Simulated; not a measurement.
# NaBr6YCs2, PBE: a self-consistent calculation at fixed positions

Program: an electronic-structure code (development build), plane waves with its own PAW datasets. The cell is strained, with displaced atoms. It was generated, and needn't be a real material.

## Input

Lengths are in Å, energies in eV and positions fractional. Keys for the starting density, mixing and convergence are left out.

```yaml
crystal:
  lattice:
    - [0.067299, 5.834535, 5.785735]
    - [5.705529, 0.04333, 5.809704]
    - [5.752064, 5.905039, -0.003205]
  atoms:
    - { symbol: Na, position: [0.495862, 0.503154, 0.505663] }
    - { symbol: Br, position: [0.755702, 0.250392, 0.248458] }
    - { symbol: Br, position: [0.238608, 0.76012, 0.246069] }
    - { symbol: Br, position: [0.238792, 0.754137, 0.762053] }
    - { symbol: Br, position: [0.753985, 0.242837, 0.761927] }
    - { symbol: Br, position: [0.241293, 0.246297, 0.754453] }
    - { symbol: Br, position: [0.756937, 0.758203, 0.236072] }
    - { symbol: "Y", position: [0.99611, 0.002926, 0.00149] }
    - { symbol: Cs, position: [0.247996, 0.252242, 0.247624] }
    - { symbol: Cs, position: [0.744127, 0.757011, 0.743251] }
kpoints:
  mp_grid: { grid: [3, 3, 3], shift: [0.5, 0.5, 0.5] }
magnetization:
  spin_polarized: false
scf:
  occupations: { method: fermi_dirac }
  lower_state_search: "off"
hamiltonian:
  pseudopotentials: { kind: paw }
  xc: pbe
basis:
  ecutwfc: 420
```

## Result

- Free energy: -33394.2896 eV per cell, -3339.4290 eV per atom (its zero depends on the PAW datasets)
- Energy extrapolated to zero smearing: -33394.2896 eV per cell
- Valence electrons: 80
- k-points at the start of the run: 14
- Spin: not polarised

Electrons near each atom are the smooth valence density's integral over a sphere (radii in Å: Na 1.40, Br 1.40, Y 1.40, Cs 1.40). The spheres may overlap, only waves up to 11 Å⁻¹ are summed, and the values aren't ionic charges.

| Atom | Electrons |
|---|---|
| Na 1 | 8.21 |
| Br 2 | 6.11 |
| Br 3 | 6.10 |
| Br 4 | 6.12 |
| Br 5 | 6.11 |
| Br 6 | 6.10 |
| Br 7 | 6.11 |
| Y 8 | 8.75 |
| Cs 9 | 6.67 |
| Cs 10 | 6.67 |

Long-wave Fourier components of the smooth valence density, as its integral over the cell times exp(-iG·r), in electrons:

| h k l | d, Å | Re | Im |
|---|---|---|---|
| 0 0 1 | 6.720 | 2.42 | 0.18 |
| 1 1 1 | 6.716 | 1.85 | 0.20 |
| 0 1 0 | 6.648 | 2.23 | -0.02 |
| 1 0 0 | 6.611 | 2.40 | 0.02 |
| 1 0 1 | 5.847 | 15.0 | -0.39 |
| 1 1 0 | 5.799 | 14.9 | 0.45 |
| 0 1 1 | 5.694 | 14.9 | -0.34 |
| 0 1 -1 | 4.127 | 15.0 | -0.08 |
| 1 1 2 | 4.120 | 14.9 | 1.29 |
| 2 1 1 | 4.108 | 14.9 | 0.14 |
| 1 2 1 | 4.071 | 14.8 | -0.40 |
| 1 0 -1 | 4.056 | 14.8 | 0.84 |
| 1 -1 0 | 4.040 | 14.7 | 0.74 |
| 1 0 2 | 3.538 | -0.99 | 0.44 |

This state isn't known to be the ground state.
